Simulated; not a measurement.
# Si2PbS2O8, LDA: a self-consistent calculation at fixed positions

Program: an electronic-structure code (development build), plane waves with its own PAW datasets. The cell is a known structure type with other elements put in, at an estimated volume. It was generated, and needn't be a real material.

## Input

Lengths are in Å, energies in eV and positions fractional. Keys for the starting density, mixing and convergence are left out.

```yaml
crystal:
  lattice:
    - [2.529112, 4.380549, 0.0]
    - [-2.529112, 4.380549, 0.0]
    - [0.0, -2.920363, 6.399542]
  atoms:
    - { symbol: Si, position: [0.79833, 0.79834, 0.395] }
    - { symbol: Si, position: [0.20167, 0.20166, 0.605] }
    - { symbol: Pb, position: [0.0, 0.0, 0.0] }
    - { symbol: S, position: [0.4033, 0.4033, 0.2099] }
    - { symbol: S, position: [0.5967, 0.5967, 0.7901] }
    - { symbol: O, position: [0.333, 0.333, 0.999] }
    - { symbol: O, position: [0.667, 0.667, 0.001] }
    - { symbol: O, position: [0.723, 0.279, 0.281] }
    - { symbol: O, position: [0.279, 0.723, 0.281] }
    - { symbol: O, position: [0.279, 0.279, 0.281] }
    - { symbol: O, position: [0.721, 0.721, 0.719] }
    - { symbol: O, position: [0.721, 0.277, 0.719] }
    - { symbol: O, position: [0.277, 0.721, 0.719] }
kpoints:
  mp_grid: { grid: [4, 4, 3], shift: [0.5, 0.5, 0.5] }
magnetization:
  spin_polarized: false
scf:
  occupations: { method: fermi_dirac }
  lower_state_search: "off"
hamiltonian:
  pseudopotentials: { kind: paw }
  xc: lda
basis:
  ecutwfc: 420
```

## Result

- Free energy: -18986.8455 eV per cell, -1460.5266 eV per atom (its zero depends on the PAW datasets)
- Energy extrapolated to zero smearing: -18986.7657 eV per cell
- Valence electrons: 82
- k-points at the start of the run: 16
- Spin: not polarised

Electrons near each atom are the smooth valence density's integral over a sphere (radii in Å: Si 1.40, Pb 1.40, S 1.32, O 0.95). The spheres may overlap, only waves up to 11 Å⁻¹ are summed, and the values aren't ionic charges.

| Atom | Electrons |
|---|---|
| Si 1 | 2.65 |
| Si 2 | 2.65 |
| Pb 3 | 11.96 |
| S 4 | 12.74 |
| S 5 | 12.74 |
| O 6 | 6.16 |
| O 7 | 6.16 |
| O 8 | 6.13 |
| O 9 | 6.13 |
| O 10 | 6.13 |
| O 11 | 6.13 |
| O 12 | 6.13 |
| O 13 | 6.13 |

Long-wave Fourier components of the smooth valence density, as its integral over the cell times exp(-iG·r), in electrons:

| h k l | d, Å | Re | Im |
|---|---|---|---|
| 0 0 1 | 6.399 | 14.2 | 0.00 |
| 0 1 0 | 4.271 | -5.64 | 0.00 |
| 1 0 0 | 4.271 | -5.64 | 0.00 |
| 1 1 -1 | 4.271 | -5.65 | 0.00 |
| 0 1 -1 | 3.985 | 14.5 | 0.00 |
| 1 0 -1 | 3.985 | 14.5 | 0.00 |
| 1 1 0 | 3.985 | 14.5 | 0.00 |
| 0 1 1 | 3.236 | -7.80 | 0.00 |
| 1 0 1 | 3.236 | -7.80 | 0.00 |
| 1 1 -2 | 3.236 | -7.80 | 0.00 |
| 0 0 2 | 3.200 | -12.3 | 0.00 |
| 0 1 -2 | 2.888 | 9.91 | 0.00 |
| 1 0 -2 | 2.888 | 9.91 | 0.00 |
| 1 1 1 | 2.888 | 9.91 | 0.00 |

This state isn't known to be the ground state.
